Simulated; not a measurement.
# SrO6GeTe, ωPBEh: a self-consistent calculation at fixed positions

Program: an electronic-structure code (development build), plane waves with its own PAW datasets. The cell is strained, with displaced atoms. It was generated, and needn't be a real material.

## Input

Lengths are in Å, energies in eV and positions fractional. Keys for the starting density, mixing and convergence are left out.

```yaml
crystal:
  lattice:
    - [2.439789, 4.330516, 0.034648]
    - [-2.579757, 4.411326, -0.034793]
    - [0.074078, -8.9e-05, 5.345289]
  atoms:
    - { symbol: Sr, position: [0.96928, 0.036386, 0.981974] }
    - { symbol: O, position: [0.445724, 0.60967, 0.282582] }
    - { symbol: O, position: [0.984297, 0.363519, 0.320493] }
    - { symbol: O, position: [0.643946, 0.999693, 0.291909] }
    - { symbol: O, position: [0.914682, 0.697402, 0.679168] }
    - { symbol: O, position: [0.597096, 0.450819, 0.711989] }
    - { symbol: O, position: [0.382376, 0.013374, 0.683231] }
    - { symbol: Ge, position: [0.712085, 0.633434, 0.509615] }
    - { symbol: Te, position: [0.292384, 0.33753, 0.487076] }
kpoints:
  mp_grid: { grid: [3, 3, 2], shift: [0, 0, 0] }
magnetization:
  spin_polarized: false
scf:
  occupations: { method: fermi_dirac }
hamiltonian:
  pseudopotentials: { kind: paw }
  xc: wpbeh
basis:
  ecutwfc: 420
```

## Result

The hybrid ran on the mesh above. Its free energy and density were then corrected to a 4×4×4 mesh, by adding the change that a PBE run showed between the two meshes.

- Free energy: -18222.4190 eV per cell, -2024.7132 eV per atom (its zero depends on the PAW datasets)
- Valence electrons: 76
- k-points at the start of the run: 10
- Spin: not polarised

Electrons near each atom are the smooth valence density's integral over a sphere (radii in Å: Sr 1.40, O 0.95, Ge 1.40, Te 1.40). The spheres may overlap, only waves up to 11 Å⁻¹ are summed, and the values aren't ionic charges.

| Atom | Electrons |
|---|---|
| Sr 1 | 8.06 |
| O 2 | 5.68 |
| O 3 | 6.11 |
| O 4 | 5.75 |
| O 5 | 6.06 |
| O 6 | 5.82 |
| O 7 | 5.86 |
| Ge 8 | 16.77 |
| Te 9 | 15.28 |

Long-wave Fourier components of the smooth valence density, as the integral over the cell of the density times exp(-iG·r), in electrons:

| h k l | d, Å | Re | Im |
|---|---|---|---|
| 0 0 1 | 5.344 | -28.2 | 0.19 |
| 0 1 0 | 4.412 | -10.9 | -0.77 |
| 1 1 0 | 4.369 | -12.1 | -4.31 |
| 1 0 0 | 4.291 | -6.19 | 6.06 |
| 0 1 -1 | 3.443 | 21.5 | -1.55 |
| 1 0 1 | 3.386 | 9.41 | -0.05 |
| 1 1 1 | 3.384 | 21.8 | 1.47 |
| 1 1 -1 | 3.381 | 19.9 | 2.61 |
| 0 1 1 | 3.363 | 14.0 | 0.16 |
| 1 0 -1 | 3.307 | 11.0 | -0.79 |
| 0 0 2 | 2.672 | 1.79 | -0.12 |
| 1 2 0 | 2.555 | 5.60 | 6.35 |
| 1 -1 0 | 2.508 | 15.5 | -1.22 |
| 2 1 0 | 2.485 | 5.84 | 1.54 |

This state isn't known to be the ground state.
